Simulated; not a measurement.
# Mo2Cl10, a composed functional: a self-consistent calculation at fixed positions

Program: an electronic-structure code (development build), plane waves with its own PAW datasets. The cell is disordered. It was generated, and needn't be a real material.

## Input

Lengths are in Å, energies in eV and positions fractional. Keys for the starting density, mixing and convergence are left out.

```yaml
crystal:
  lattice:
    - [7.759032, -0.424676, -0.338912]
    - [-0.619248, 6.597994, 0.008677]
    - [-0.657109, -0.39872, 6.666162]
  atoms:
    - { symbol: Mo, position: [0.166484, 0.055027, 0.260714] }
    - { symbol: Mo, position: [0.775747, 0.138286, 0.915294] }
    - { symbol: Cl, position: [0.011415, 0.816341, 0.634439] }
    - { symbol: Cl, position: [0.79393, 0.088808, 0.430867] }
    - { symbol: Cl, position: [0.742627, 0.51019, 0.402966] }
    - { symbol: Cl, position: [0.222711, 0.590135, 0.373874] }
    - { symbol: Cl, position: [0.093743, 0.537002, 0.942756] }
    - { symbol: Cl, position: [0.419372, 0.343933, 0.636625] }
    - { symbol: Cl, position: [0.558276, 0.788848, 0.162692] }
    - { symbol: Cl, position: [0.461945, 0.356386, 0.072484] }
    - { symbol: Cl, position: [0.386146, 0.829653, 0.758311] }
    - { symbol: Cl, position: [0.728246, 0.621376, 0.83565] }
kpoints:
  mp_grid: { grid: [3, 3, 3], shift: [0.0, 0.0, 0.5] }
magnetization:
  spin_polarized: false
scf:
  occupations: { method: cold, width: 0.055 }
  lower_state_search: "off"
hamiltonian:
  pseudopotentials: { kind: paw }
  xc: { exchange: rpw86, correlation: vwn5 }
basis:
  ecutwfc: 420
```

## Result

- Free energy: -21211.3394 eV per cell, -1767.6116 eV per atom (its zero depends on the PAW datasets)
- Energy extrapolated to zero smearing: -21211.3407 eV per cell
- Valence electrons: 98
- k-points at the start of the run: 14
- Spin: not polarised

Electrons near each atom are the smooth valence density's integral over a sphere (radii in Å: Mo 1.40, Cl 1.28). The spheres may overlap, only waves up to 11 Å⁻¹ are summed, and the values aren't ionic charges.

| Atom | Electrons |
|---|---|
| Mo 1 | 11.81 |
| Mo 2 | 11.80 |
| Cl 3 | 5.98 |
| Cl 4 | 6.01 |
| Cl 5 | 5.95 |
| Cl 6 | 5.98 |
| Cl 7 | 5.99 |
| Cl 8 | 5.99 |
| Cl 9 | 5.97 |
| Cl 10 | 5.99 |
| Cl 11 | 5.98 |
| Cl 12 | 6.01 |

Long-wave Fourier components of the smooth valence density, as the integral over the cell of the density times exp(-iG·r), in electrons:

| h k l | d, Å | Re | Im |
|---|---|---|---|
| 1 0 0 | 7.610 | -0.97 | 3.46 |
| 0 0 1 | 6.630 | 4.35 | -1.43 |
| 0 1 0 | 6.538 | 2.09 | -0.12 |
| 1 0 -1 | 5.407 | 4.88 | 7.81 |
| 1 -1 0 | 5.392 | 2.40 | -0.03 |
| 0 1 -1 | 4.829 | 4.52 | 0.40 |
| 1 0 1 | 4.671 | -13.9 | 4.01 |
| 1 1 0 | 4.616 | 12.8 | 2.96 |
| 0 1 1 | 4.499 | -4.07 | -9.08 |
| 1 -1 -1 | 4.280 | -5.68 | 17.2 |
| 1 -1 1 | 4.093 | -5.58 | -0.10 |
| 1 1 -1 | 4.062 | 8.18 | -0.76 |
| 2 0 0 | 3.805 | -13.5 | -3.18 |
| 1 1 1 | 3.563 | -13.3 | 0.47 |

This state isn't known to be the ground state.
